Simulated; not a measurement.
# In2Fe2O6, a composed functional: a self-consistent calculation at fixed positions

Program: an electronic-structure code (development build), plane waves with its own PAW datasets. The cell is a slab in vacuum. It was generated, and needn't be a real material.

## Input

Lengths are in Å, energies in eV and positions fractional. Keys for the starting density, mixing and convergence are left out.

```yaml
crystal:
  lattice:
    - [3.337246, 0.0, 0.0]
    - [0.031754, 11.976723, 0.0]
    - [0.0, 0.0, 18.96821353]
  atoms:
    - { symbol: In, position: [0.75463, 0.999912, 0.50129985] }
    - { symbol: In, position: [0.734039, 0.494788, 0.50161731] }
    - { symbol: Fe, position: [0.244178, 0.249743, 0.44922839] }
    - { symbol: Fe, position: [0.244429, 0.747726, 0.54950259] }
    - { symbol: O, position: [0.248956, 0.08497, 0.45007632] }
    - { symbol: O, position: [0.241724, 0.58263, 0.55042783] }
    - { symbol: O, position: [0.237621, 0.415092, 0.44811811] }
    - { symbol: O, position: [0.250406, 0.91193, 0.55188189] }
    - { symbol: O, position: [0.754036, 0.247254, 0.50198741] }
    - { symbol: O, position: [0.7363, 0.747754, 0.49910478] }
  symmetry: { detect: false, time_reversal: true }
kpoints:
  mp_grid: { grid: [5, 2, 1], shift: [0.5, 0.5, 0.0] }
magnetization:
  spin_polarized: true
scf:
  occupations: { method: gaussian, width: 0.0369 }
  lower_state_search: "off"
hamiltonian:
  pseudopotentials: { kind: paw }
  xc:
    exchange: { pbe: { weight: 1.0, kappa: 0.564, mu: 0.1656 } }
    correlation: { pbesol: 1.0 }
efield:
  axis: 3
  dipole_correction: true
basis:
  ecutwfc: 420
```

## Result

- Free energy: -23416.4466 eV per cell, -2341.6447 eV per atom (its zero depends on the PAW datasets)
- Energy extrapolated to zero smearing: -23416.4435 eV per cell
- Valence electrons: 94
- k-points at the start of the run: 5
- Spin: collinear
- Total spin moment of the cell: about -0.7 μB

Electrons near each atom are the smooth valence density's integral over a sphere (radii in Å: In 1.40, Fe 1.40, O 0.95). The spheres may overlap, only waves up to 11 Å⁻¹ are summed, and the values aren't ionic charges. The spin moments are the program's own, from other spheres that don't overlap.

| Atom | Electrons | Spin moment, μB |
|---|---|---|
| In 1 | 11.37 | 0.00 |
| In 2 | 11.40 | 0.00 |
| Fe 3 | 15.69 | -3.29 |
| Fe 4 | 15.80 | 2.89 |
| O 5 | 5.58 | -0.08 |
| O 6 | 5.57 | 0.04 |
| O 7 | 5.58 | -0.08 |
| O 8 | 5.57 | 0.04 |
| O 9 | 5.55 | -0.33 |
| O 10 | 5.54 | 0.23 |

Long-wave Fourier components of the smooth valence density, as its integral over the cell times exp(-iG·r), in electrons:

| h k l | d, Å | Re | Im |
|---|---|---|---|
| 0 0 1 | 18.968 | -90.1 | 0.17 |
| 0 1 0 | 11.977 | -0.28 | -0.37 |
| 0 1 1 | 10.127 | -12.9 | 0.32 |
| 0 1 -1 | 10.127 | 13.4 | 0.36 |
| 0 0 2 | 9.484 | 79.3 | -0.34 |
| 0 1 2 | 7.435 | 24.0 | -0.18 |
| 0 1 -2 | 7.435 | -24.4 | -0.30 |
| 0 0 3 | 6.323 | -63.5 | 0.54 |
| 0 2 0 | 5.988 | -7.22 | 0.09 |
| 0 2 1 | 5.710 | 6.56 | 0.16 |
| 0 2 -1 | 5.710 | 6.44 | -0.29 |
| 0 1 3 | 5.591 | -31.8 | -0.03 |
| 0 1 -3 | 5.591 | 32.0 | 0.25 |
| 0 2 2 | 5.064 | -4.53 | -0.42 |

This state isn't known to be the ground state.
